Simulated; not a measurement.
# Ag2AsKO4, r2SCAN: a self-consistent calculation at fixed positions

Program: an electronic-structure code (development build), plane waves with its own PAW datasets. The cell is strained, with displaced atoms. It was generated, and needn't be a real material.

## Input

Lengths are in Å, energies in eV and positions fractional. Keys for the starting density, mixing and convergence are left out.

```yaml
crystal:
  lattice:
    - [-2.940005, 2.932933, 3.527614]
    - [2.903818, -2.920395, 3.486996]
    - [2.945791, 2.92618, -3.517162]
  atoms:
    - { symbol: Ag, position: [0.246077, 0.735046, 0.502073] }
    - { symbol: Ag, position: [0.748453, 0.254209, 0.49313] }
    - { symbol: As, position: [0.015135, 0.007522, 0.011656] }
    - { symbol: K, position: [0.469905, 0.492701, 0.991828] }
    - { symbol: O, position: [0.99385, 0.693754, 0.968455] }
    - { symbol: O, position: [0.278432, 0.307952, 0.332459] }
    - { symbol: O, position: [0.694016, 0.001185, 0.004543] }
    - { symbol: O, position: [0.986343, 0.966577, 0.665545] }
kpoints:
  mp_grid: { grid: [4, 4, 4], shift: [0.5, 0.0, 0.0] }
magnetization:
  spin_polarized: false
scf:
  occupations: { method: fermi_dirac }
  lower_state_search: "off"
hamiltonian:
  pseudopotentials: { kind: paw }
  xc: r2scan
basis:
  ecutwfc: 500
```

## Result

- Free energy: -23887.1098 eV per cell, -2985.8887 eV per atom (its zero depends on the PAW datasets)
- Energy extrapolated to zero smearing: -23887.1095 eV per cell
- Valence electrons: 86
- k-points at the start of the run: 32
- Spin: not polarised

Electrons near each atom are the smooth valence density's integral over a sphere (radii in Å: Ag 1.40, As 1.40, K 1.40, O 0.95). The spheres may overlap, only waves up to 11 Å⁻¹ are summed, and the values aren't ionic charges.

| Atom | Electrons |
|---|---|
| Ag 1 | 18.01 |
| Ag 2 | 17.96 |
| As 3 | 17.46 |
| K 4 | 7.86 |
| O 5 | 5.92 |
| O 6 | 5.93 |
| O 7 | 5.76 |
| O 8 | 5.75 |

Long-wave Fourier components of the smooth valence density, as its integral over the cell times exp(-iG·r), in electrons:

| h k l | d, Å | Re | Im |
|---|---|---|---|
| 1 0 -1 | 4.515 | 10.3 | -0.09 |
| 1 0 0 | 4.505 | 13.5 | -1.90 |
| 0 1 -1 | 4.489 | 16.2 | 1.54 |
| 0 1 0 | 4.470 | 10.2 | 0.21 |
| 0 0 1 | 4.144 | -7.21 | -0.09 |
| 1 -1 0 | 4.135 | -5.49 | 1.11 |
| 1 1 -1 | 3.507 | -15.5 | -0.91 |
| 1 -1 1 | 2.929 | 34.1 | -0.57 |
| 1 -1 -1 | 2.925 | 30.1 | -0.01 |
| 2 0 -1 | 2.688 | 36.8 | -10.6 |
| 1 1 -2 | 2.683 | 35.7 | 14.0 |
| 1 1 0 | 2.671 | 33.8 | 12.1 |
| 0 2 -1 | 2.662 | 35.5 | -9.00 |
| 1 0 -2 | 2.460 | 2.84 | 8.12 |

This state isn't known to be the ground state.
